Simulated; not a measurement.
# O12Bi4Ag4, PBE: a self-consistent calculation at fixed positions

Program: an electronic-structure code (development build), plane waves with its own PAW datasets. The cell is a slab in vacuum. It was generated, and needn't be a real material.

## Input

Lengths are in Å, energies in eV and positions fractional. Keys for the starting density, mixing and convergence are left out.

```yaml
crystal:
  lattice:
    - [6.178392, 0.0, 0.0]
    - [0.063818, 5.974257, 0.0]
    - [0.0, 0.0, 16.214571]
  atoms:
    - { symbol: O, position: [0.381001, 0.486172, 0.211598] }
    - { symbol: O, position: [0.055238, 0.023537, 0.511577] }
    - { symbol: O, position: [0.64929, 0.536008, 0.058068] }
    - { symbol: O, position: [0.276725, 0.120897, 0.311657] }
    - { symbol: O, position: [0.548572, 0.991996, 0.166542] }
    - { symbol: O, position: [0.144418, 0.537755, 0.452134] }
    - { symbol: O, position: [0.842641, 0.372586, 0.244576] }
    - { symbol: O, position: [0.470126, 0.873673, 0.492572] }
    - { symbol: O, position: [0.994606, 0.804604, 0.147538] }
    - { symbol: O, position: [0.574788, 0.300486, 0.414143] }
    - { symbol: O, position: [0.155717, 0.38035, 0.035203] }
    - { symbol: O, position: [0.787189, 0.891087, 0.304889] }
    - { symbol: Bi, position: [0.964761, 0.687225, 0.032438] }
    - { symbol: Bi, position: [0.558074, 0.221583, 0.269718] }
    - { symbol: Bi, position: [0.668876, 0.748893, 0.200345] }
    - { symbol: Bi, position: [0.276298, 0.161121, 0.46396] }
    - { symbol: Ag, position: [0.124423, 0.161769, 0.17146] }
    - { symbol: Ag, position: [0.728729, 0.705157, 0.4293] }
    - { symbol: Ag, position: [0.550786, 0.186559, 0.032091] }
    - { symbol: Ag, position: [0.13725, 0.662584, 0.290388] }
kpoints:
  mp_grid: { grid: [3, 3, 1], shift: [0.5, 0.0, 0.0] }
magnetization:
  spin_polarized: false
scf:
  occupations: { method: fermi_dirac }
  lower_state_search: "off"
hamiltonian:
  pseudopotentials: { kind: paw }
  xc: pbe
basis:
  ecutwfc: 420
```

## Result

- Free energy: -86727.7193 eV per cell, -4336.3860 eV per atom (its zero depends on the PAW datasets)
- Energy extrapolated to zero smearing: -86727.5161 eV per cell
- Valence electrons: 208
- k-points at the start of the run: 5
- Spin: not polarised

Electrons near each atom are the smooth valence density's integral over a sphere (radii in Å: O 0.95, Bi 1.40, Ag 1.40). The spheres may overlap, only waves up to 11 Å⁻¹ are summed, and the values aren't ionic charges.

| Atom | Electrons |
|---|---|
| O 1 | 5.54 |
| O 2 | 5.65 |
| O 3 | 5.48 |
| O 4 | 5.60 |
| O 5 | 5.93 |
| O 6 | 5.29 |
| O 7 | 5.53 |
| O 8 | 5.44 |
| O 9 | 5.66 |
| O 10 | 5.45 |
| O 11 | 5.43 |
| O 12 | 5.57 |
| Bi 13 | 12.91 |
| Bi 14 | 13.10 |
| Bi 15 | 13.56 |
| Bi 16 | 13.18 |
| Ag 17 | 17.80 |
| Ag 18 | 17.73 |
| Ag 19 | 17.77 |
| Ag 20 | 17.79 |

Long-wave Fourier components of the smooth valence density, as its integral over the cell times exp(-iG·r), in electrons:

| h k l | d, Å | Re | Im |
|---|---|---|---|
| 0 0 1 | 16.215 | 0.82 | -122 |
| 0 0 2 | 8.107 | 7.43 | -7.74 |
| 1 0 0 | 6.178 | -4.95 | 0.59 |
| 0 1 0 | 5.974 | 4.65 | -0.92 |
| 1 0 1 | 5.773 | 4.13 | 10.9 |
| 1 0 -1 | 5.773 | 2.42 | 8.36 |
| 0 1 1 | 5.606 | -4.85 | -13.5 |
| 0 1 -1 | 5.606 | -8.60 | -12.9 |
| 0 0 3 | 5.405 | -12.2 | -13.4 |
| 1 0 2 | 4.914 | -7.41 | -2.76 |
| 1 0 -2 | 4.914 | -4.26 | 10.0 |
| 0 1 2 | 4.809 | -9.77 | -13.7 |
| 0 1 -2 | 4.809 | 11.0 | 6.28 |
| 1 1 0 | 4.318 | -41.5 | 22.9 |

This state isn't known to be the ground state.
